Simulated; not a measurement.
# ReFe2F6, PBE +U: a self-consistent calculation at fixed positions

Program: an electronic-structure code (development build), plane waves with its own PAW datasets. The cell is a known structure type with other elements put in, then strained and with its atoms displaced. It was generated, and needn't be a real material.

## Input

Lengths are in Å, energies in eV and positions fractional. Keys for the starting density, mixing and convergence are left out.

```yaml
crystal:
  lattice:
    - [3.133793, 5.310059, 0.085096]
    - [-3.079116, 5.278492, -0.108839]
    - [0.150893, -0.010665, 4.854062]
  atoms:
    - { symbol: Re, position: [0.988993, 0.000301, 0.986595] }
    - { symbol: Fe, position: [0.706739, 0.665298, 0.704883] }
    - { symbol: Fe, position: [0.328703, 0.310828, 0.308065] }
    - { symbol: F, position: [0.333582, 0.826951, 0.230943] }
    - { symbol: F, position: [0.84934, 0.297026, 0.230007] }
    - { symbol: F, position: [0.857098, 0.831461, 0.248846] }
    - { symbol: F, position: [0.153224, 0.149731, 0.755821] }
    - { symbol: F, position: [0.18381, 0.678853, 0.765865] }
    - { symbol: F, position: [0.665077, 0.149308, 0.796859] }
kpoints:
  mp_grid: { grid: [4, 4, 4], shift: [0.0, 0.5, 0.5] }
magnetization:
  spin_polarized: true
scf:
  occupations: { method: gaussian, width: 0.2546 }
hamiltonian:
  pseudopotentials: { kind: paw }
  xc: pbe
  hubbard:
    projectors: all-electron-ortho-atomic
    sites: [{ species: Fe, l: d, u_eff: 5.76 }]
basis:
  ecutwfc: 420
```

## Result

- Free energy: -24670.0632 eV per cell, -2741.1181 eV per atom (its zero depends on the PAW datasets)
- Energy extrapolated to zero smearing: -24670.0517 eV per cell
- Valence electrons: 89
- k-points at the start of the run: 32
- Spin: collinear
- Total spin moment of the cell: about 9.0 μB

Electrons near each atom are the smooth valence density's integral over a sphere (radii in Å: Re 1.40, Fe 1.40, F 0.96). The spheres may overlap, only waves up to 11 Å⁻¹ are summed, and the values aren't ionic charges. The spin moments are the program's own, from other spheres that don't overlap.

| Atom | Electrons | Spin moment, μB |
|---|---|---|
| Re 1 | 13.68 | 1.37 |
| Fe 2 | 14.68 | 2.86 |
| Fe 3 | 14.68 | 2.86 |
| F 4 | 6.61 | 0.01 |
| F 5 | 6.71 | 0.09 |
| F 6 | 6.66 | 0.06 |
| F 7 | 6.67 | 0.07 |
| F 8 | 6.68 | 0.08 |
| F 9 | 6.66 | 0.07 |

Long-wave Fourier components of the smooth valence density, as its integral over the cell times exp(-iG·r), in electrons:

| h k l | d, Å | Re | Im |
|---|---|---|---|
| 1 0 0 | 5.377 | 9.05 | 0.95 |
| 0 1 0 | 5.328 | 8.74 | -0.29 |
| 1 1 0 | 5.294 | 2.79 | 1.56 |
| 0 0 1 | 4.847 | 6.87 | 1.02 |
| 1 0 1 | 3.696 | -0.10 | 3.90 |
| 0 1 -1 | 3.690 | 26.3 | 0.62 |
| 1 1 -1 | 3.584 | 7.17 | 0.80 |
| 1 1 1 | 3.566 | 25.4 | -0.02 |
| 1 0 -1 | 3.511 | 23.7 | 0.17 |
| 0 1 1 | 3.490 | 1.40 | -0.57 |
| 1 -1 0 | 3.102 | 20.2 | -1.96 |
| 2 1 0 | 3.082 | 18.9 | -4.39 |
| 1 2 0 | 3.054 | 20.0 | 1.65 |
| 1 -1 1 | 2.690 | -0.61 | 2.73 |

This state isn't known to be the ground state.
